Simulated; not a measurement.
# W2Fe2O8, PBE +U: a self-consistent calculation at fixed positions

Program: an electronic-structure code (development build), plane waves with its own PAW datasets. The cell matches entry 1567215 of the Crystallography Open Database, at 1.016 times its volume per atom.

## Input

Lengths are in Å, energies in eV and positions fractional. Keys for the starting density, mixing and convergence are left out.

```yaml
crystal:
  lattice:
    - [4.76119564, 0.0, 0.0]
    - [0.0, 5.77286286, 0.0]
    - [-0.00701827, 0.0, 5.01935353]
  atoms:
    - { symbol: W, position: [0.0, 0.16416, 0.25] }
    - { symbol: W, position: [0.0, 0.83584, 0.75] }
    - { symbol: Fe, position: [0.5, 0.32319, 0.75] }
    - { symbol: Fe, position: [0.5, 0.67681, 0.25] }
    - { symbol: O, position: [0.2167, 0.39683, 0.5833] }
    - { symbol: O, position: [0.7833, 0.39683, 0.9167] }
    - { symbol: O, position: [0.7833, 0.60317, 0.4167] }
    - { symbol: O, position: [0.2167, 0.60317, 0.0833] }
    - { symbol: O, position: [0.2583, 0.22504, 0.09] }
    - { symbol: O, position: [0.7417, 0.22504, 0.41] }
    - { symbol: O, position: [0.7417, 0.77496, 0.91] }
    - { symbol: O, position: [0.2583, 0.77496, 0.59] }
kpoints:
  mp_grid: { grid: [4, 3, 4], shift: [0.0, 0.0, 0.5] }
magnetization:
  spin_polarized: true
scf:
  occupations: { method: cold, width: 0.0101 }
hamiltonian:
  pseudopotentials: { kind: paw }
  xc: pbe
  hubbard:
    projectors: all-electron-ortho-atomic
    sites:
      - { species: Fe, l: d, u_eff: 6.1 }
      - { species: W, l: d, u_eff: 2.78 }
basis:
  ecutwfc: 420
```

## Result

- Free energy: -34230.5927 eV per cell, -2852.5494 eV per atom (its zero depends on the PAW datasets)
- Energy extrapolated to zero smearing: -34230.5927 eV per cell
- Valence electrons: 108
- k-points at the start of the run: 16
- Spin: collinear
- Total spin moment of the cell: about 4.5 μB

Electrons near each atom are the smooth valence density's integral over a sphere (radii in Å: W 1.40, Fe 1.40, O 0.95). The spheres may overlap, only waves up to 11 Å⁻¹ are summed, and the values aren't ionic charges. The spin moments are the program's own, from other spheres that don't overlap.

| Atom | Electrons | Spin moment, μB |
|---|---|---|
| W 1 | 15.23 | -0.07 |
| W 2 | 15.23 | -0.07 |
| Fe 3 | 17.12 | 2.38 |
| Fe 4 | 17.12 | 2.38 |
| O 5 | 5.71 | -0.10 |
| O 6 | 5.71 | -0.10 |
| O 7 | 5.71 | -0.10 |
| O 8 | 5.71 | -0.10 |
| O 9 | 6.23 | -0.03 |
| O 10 | 6.23 | -0.03 |
| O 11 | 6.23 | -0.03 |
| O 12 | 6.23 | -0.03 |

Long-wave Fourier components of the smooth valence density, as the integral over the cell of the density times exp(-iG·r), in electrons:

| h k l | d, Å | Re | Im |
|---|---|---|---|
| 0 1 0 | 5.773 | -15.5 | 0.00 |
| 1 0 0 | 4.761 | -3.10 | 0.00 |
| 0 1 1 | 3.788 | 2.75 | 0.00 |
| 0 1 -1 | 3.788 | -2.75 | 0.00 |
| 1 1 0 | 3.673 | 16.5 | 0.00 |
| 1 -1 0 | 3.673 | 16.5 | 0.00 |
| 1 1 -1 | 2.966 | 24.9 | 0.00 |
| 1 -1 -1 | 2.966 | -24.9 | 0.00 |
| 1 1 1 | 2.963 | -36.3 | 0.00 |
| 1 -1 1 | 2.963 | 36.3 | 0.00 |
| 0 2 0 | 2.886 | -31.8 | 0.00 |
| 0 0 2 | 2.510 | -17.4 | 0.00 |
| 0 2 1 | 2.502 | -36.5 | 0.00 |
| 0 2 -1 | 2.502 | 36.5 | 0.00 |

A later search on this cell and these settings reached a state 2.6 meV per atom lower, so the state above isn't the ground state.
